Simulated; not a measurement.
# Ru2Zn6, r2SCAN: a self-consistent calculation at fixed positions

Program: an electronic-structure code (development build), plane waves with its own PAW datasets. The cell is strained, with displaced atoms. It was generated, and needn't be a real material.

## Input

Lengths are in Å, energies in eV and positions fractional. Keys for the starting density, mixing and convergence are left out.

```yaml
crystal:
  lattice:
    - [-0.000167, 3.717051, 0.020154]
    - [3.707791, -0.000167, 0.005878]
    - [1.841685, 1.816864, -7.704174]
  atoms:
    - { symbol: Ru, position: [0.041761, 0.070774, 0.781745] }
    - { symbol: Ru, position: [0.971675, 0.956544, 0.204493] }
    - { symbol: Zn, position: [0.446038, 0.990364, 0.015964] }
    - { symbol: Zn, position: [0.002469, 0.496737, 0.006535] }
    - { symbol: Zn, position: [0.815902, 0.215122, 0.517537] }
    - { symbol: Zn, position: [0.183117, 0.766333, 0.503438] }
    - { symbol: Zn, position: [0.660206, 0.693754, 0.731594] }
    - { symbol: Zn, position: [0.331213, 0.432624, 0.236622] }
kpoints:
  mp_grid: { grid: [5, 5, 3], shift: [0.0, 0.5, 0.5] }
magnetization:
  spin_polarized: false
scf:
  occupations: { method: fermi_dirac }
  lower_state_search: "off"
hamiltonian:
  pseudopotentials: { kind: paw }
  xc: r2scan
basis:
  ecutwfc: 500
```

## Result

- Free energy: -31731.8325 eV per cell, -3966.4791 eV per atom (its zero depends on the PAW datasets)
- Energy extrapolated to zero smearing: -31731.7839 eV per cell
- Valence electrons: 104
- k-points at the start of the run: 38
- Spin: not polarised

Electrons near each atom are the smooth valence density's integral over a sphere (radii in Å: Ru 1.40, Zn 1.40). The spheres may overlap, only waves up to 11 Å⁻¹ are summed, and the values aren't ionic charges.

| Atom | Electrons |
|---|---|
| Ru 1 | 15.49 |
| Ru 2 | 15.75 |
| Zn 3 | 12.40 |
| Zn 4 | 12.07 |
| Zn 5 | 11.82 |
| Zn 6 | 11.69 |
| Zn 7 | 12.01 |
| Zn 8 | 11.90 |

Long-wave Fourier components of the smooth valence density, as the integral over the cell of the density times exp(-iG·r), in electrons:

| h k l | d, Å | Re | Im |
|---|---|---|---|
| 0 0 1 | 7.717 | 6.75 | 0.17 |
| 0 0 2 | 3.858 | -1.78 | -10.8 |
| 1 0 0 | 3.623 | 20.7 | -4.43 |
| 0 1 0 | 3.608 | 12.4 | 3.65 |
| 1 0 1 | 3.605 | -13.7 | -4.20 |
| 0 1 1 | 3.603 | -2.21 | 3.21 |
| 1 0 -1 | 3.028 | 9.90 | -4.94 |
| 0 1 -1 | 3.013 | 5.36 | -5.31 |
| 0 1 2 | 3.003 | -0.12 | -3.14 |
| 1 0 2 | 2.998 | 2.18 | -1.68 |
| 1 -1 0 | 2.625 | 2.26 | 5.84 |
| 1 1 1 | 2.625 | -3.49 | -7.04 |
| 0 0 3 | 2.572 | -10.2 | -1.46 |
| 1 1 0 | 2.493 | 9.31 | -2.24 |

This state isn't known to be the ground state.
